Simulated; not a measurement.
# F4K2Mn, PBE +U with spin-orbit coupling: a self-consistent calculation at fixed positions

Program: an electronic-structure code (development build), plane waves with its own PAW datasets. The cell is a known structure type with other elements put in, at an estimated volume. It was generated, and needn't be a real material.

## Input

Lengths are in Å, energies in eV and positions fractional. Keys for the starting density, mixing and convergence are left out.

```yaml
crystal:
  lattice:
    - [0.0, 4.198602, 0.0]
    - [4.198602, 0.0, 0.0]
    - [2.099301, 2.099301, -6.444201]
  atoms:
    - { symbol: F, position: [0.0, 0.5, 0.0] }
    - { symbol: F, position: [0.5, 0.0, 0.0] }
    - { symbol: K, position: [0.3569, 0.3569, 0.2862] }
    - { symbol: K, position: [0.6431, 0.6431, 0.7138] }
    - { symbol: Mn, position: [0.0, 0.0, 0.0], spin: 4.5, spin_axis: [0.29588, 0.29588, -0.90825] }
    - { symbol: F, position: [0.1523, 0.1523, 0.6954] }
    - { symbol: F, position: [0.8477, 0.8477, 0.3046] }
kpoints:
  mp_grid: { grid: [5, 5, 3], shift: [0.5, 0.5, 0.5] }
magnetization:
  noncollinear: true
  spin_orbit: true
scf:
  occupations: { method: gaussian, width: 0.2138 }
hamiltonian:
  pseudopotentials: { kind: paw_fr }
  xc: pbe
  hubbard:
    projectors: all-electron-ortho-atomic
    sites: [{ species: Mn, l: d, u: 5.05, j: 0.7 }]
basis:
  ecutwfc: 420
```

## Result

- Free energy: -10214.3734 eV per cell, -1459.1962 eV per atom (its zero depends on the PAW datasets)
- Energy extrapolated to zero smearing: -10214.3734 eV per cell
- Valence electrons: 61
- k-points at the start of the run: 24
- Spin: spinor wavefunctions
- Total spin moment of the cell: about (0.2, 0.2, -5.0) μB

Electrons near each atom are the smooth valence density's integral over a sphere (radii in Å: F 0.96, K 1.40, Mn 1.40). The spheres may overlap, only waves up to 11 Å⁻¹ are summed, and the values aren't ionic charges. The spin moments are the program's own, under a smooth weight round each atom that overlaps its neighbours', so an atom can show some of a neighbour's spin and they needn't add up to the total.

| Atom | Electrons | Spin moment (x, y, z), μB |
|---|---|---|
| F 1 | 6.74 | 0.01, 0.01, -0.31 |
| F 2 | 6.74 | 0.01, 0.01, -0.31 |
| K 3 | 7.84 | 0.00, 0.00, 0.00 |
| K 4 | 7.84 | 0.00, 0.00, 0.00 |
| Mn 5 | 14.51 | 0.20, 0.20, -4.32 |
| F 6 | 6.72 | 0.01, 0.01, -0.24 |
| F 7 | 6.72 | 0.01, 0.01, -0.24 |

Eigenvalues of the Hubbard occupation matrices (spin and orbital together):

- Mn 5 3d: 0.02 0.03 0.03 0.07 0.09 0.99 1.00 1.00 1.00 1.00

Long-wave Fourier components of the smooth valence density, as its integral over the cell times exp(-iG·r), in electrons:

| h k l | d, Å | Re | Im |
|---|---|---|---|
| 0 0 1 | 6.444 | 19.0 | 0.00 |
| 0 1 0 | 3.992 | 11.2 | 0.00 |
| 0 1 1 | 3.992 | 11.2 | 0.00 |
| 1 0 0 | 3.992 | 11.2 | 0.00 |
| 1 0 1 | 3.992 | 11.2 | 0.00 |
| 0 0 2 | 3.222 | 3.57 | 0.00 |
| 0 1 2 | 3.003 | 8.75 | 0.00 |
| 0 1 -1 | 3.003 | 8.75 | 0.00 |
| 1 0 2 | 3.003 | 8.75 | 0.00 |
| 1 0 -1 | 3.003 | 8.75 | 0.00 |
| 1 1 1 | 2.969 | 20.4 | 0.00 |
| 1 -1 0 | 2.969 | 20.4 | 0.00 |
| 1 1 0 | 2.696 | -6.31 | 0.00 |
| 1 1 2 | 2.696 | -6.31 | 0.00 |

This state isn't known to be the ground state.
